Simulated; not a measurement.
# CsCdCl3, PBE: a self-consistent calculation at fixed positions

Program: an electronic-structure code (development build), plane waves with its own PAW datasets. The cell is strained, with displaced atoms. It was generated, and needn't be a real material.

## Input

Lengths are in Å, energies in eV and positions fractional. Keys for the starting density, mixing and convergence are left out.

```yaml
crystal:
  lattice:
    - [5.070887, -0.071054, -0.055461]
    - [-0.071054, 5.221953, -0.093728]
    - [-0.055461, -0.093728, 5.222356]
  atoms:
    - { symbol: Cs, position: [0.987128, 0.942502, 0.989096] }
    - { symbol: Cd, position: [0.463184, 0.478462, 0.520775] }
    - { symbol: Cl, position: [0.01988, 0.482651, 0.495104] }
    - { symbol: Cl, position: [0.437689, 0.978971, 0.541246] }
    - { symbol: Cl, position: [0.484168, 0.498558, 0.046245] }
kpoints:
  mp_grid: { grid: [4, 4, 4], shift: [0.5, 0.5, 0.5] }
magnetization:
  spin_polarized: false
scf:
  occupations: { method: fermi_dirac }
  lower_state_search: "off"
hamiltonian:
  pseudopotentials: { kind: paw }
  xc: pbe
basis:
  ecutwfc: 420
```

## Result

- Free energy: -17170.4342 eV per cell, -3434.0868 eV per atom (its zero depends on the PAW datasets)
- Energy extrapolated to zero smearing: -17170.4342 eV per cell
- Valence electrons: 50
- k-points at the start of the run: 32
- Spin: not polarised

Electrons near each atom are the smooth valence density's integral over a sphere (radii in Å: Cs 1.40, Cd 1.40, Cl 1.28). The spheres may overlap, only waves up to 11 Å⁻¹ are summed, and the values aren't ionic charges.

| Atom | Electrons |
|---|---|
| Cs 1 | 6.70 |
| Cd 2 | 18.77 |
| Cl 3 | 6.33 |
| Cl 4 | 6.25 |
| Cl 5 | 6.25 |

Long-wave Fourier components of the smooth valence density, as its integral over the cell times exp(-iG·r), in electrons:

| h k l | d, Å | Re | Im |
|---|---|---|---|
| 0 0 1 | 5.219 | -16.6 | 2.28 |
| 0 1 0 | 5.218 | -17.0 | -0.10 |
| 1 0 0 | 5.069 | -15.8 | -6.82 |
| 0 1 -1 | 3.759 | 14.7 | 2.48 |
| 1 -1 0 | 3.688 | 14.7 | 0.59 |
| 1 0 -1 | 3.677 | 13.2 | 7.09 |
| 0 1 1 | 3.625 | 14.4 | 4.22 |
| 1 0 1 | 3.596 | 14.5 | 3.97 |
| 1 1 0 | 3.586 | 13.7 | 5.43 |
| 1 -1 1 | 3.025 | 0.10 | -1.65 |
| 1 1 -1 | 3.013 | 0.35 | -1.60 |
| 1 -1 -1 | 2.998 | -0.50 | -1.90 |
| 1 1 1 | 2.901 | -0.43 | -1.44 |
| 0 0 2 | 2.609 | 21.4 | -5.63 |

This state isn't known to be the ground state.
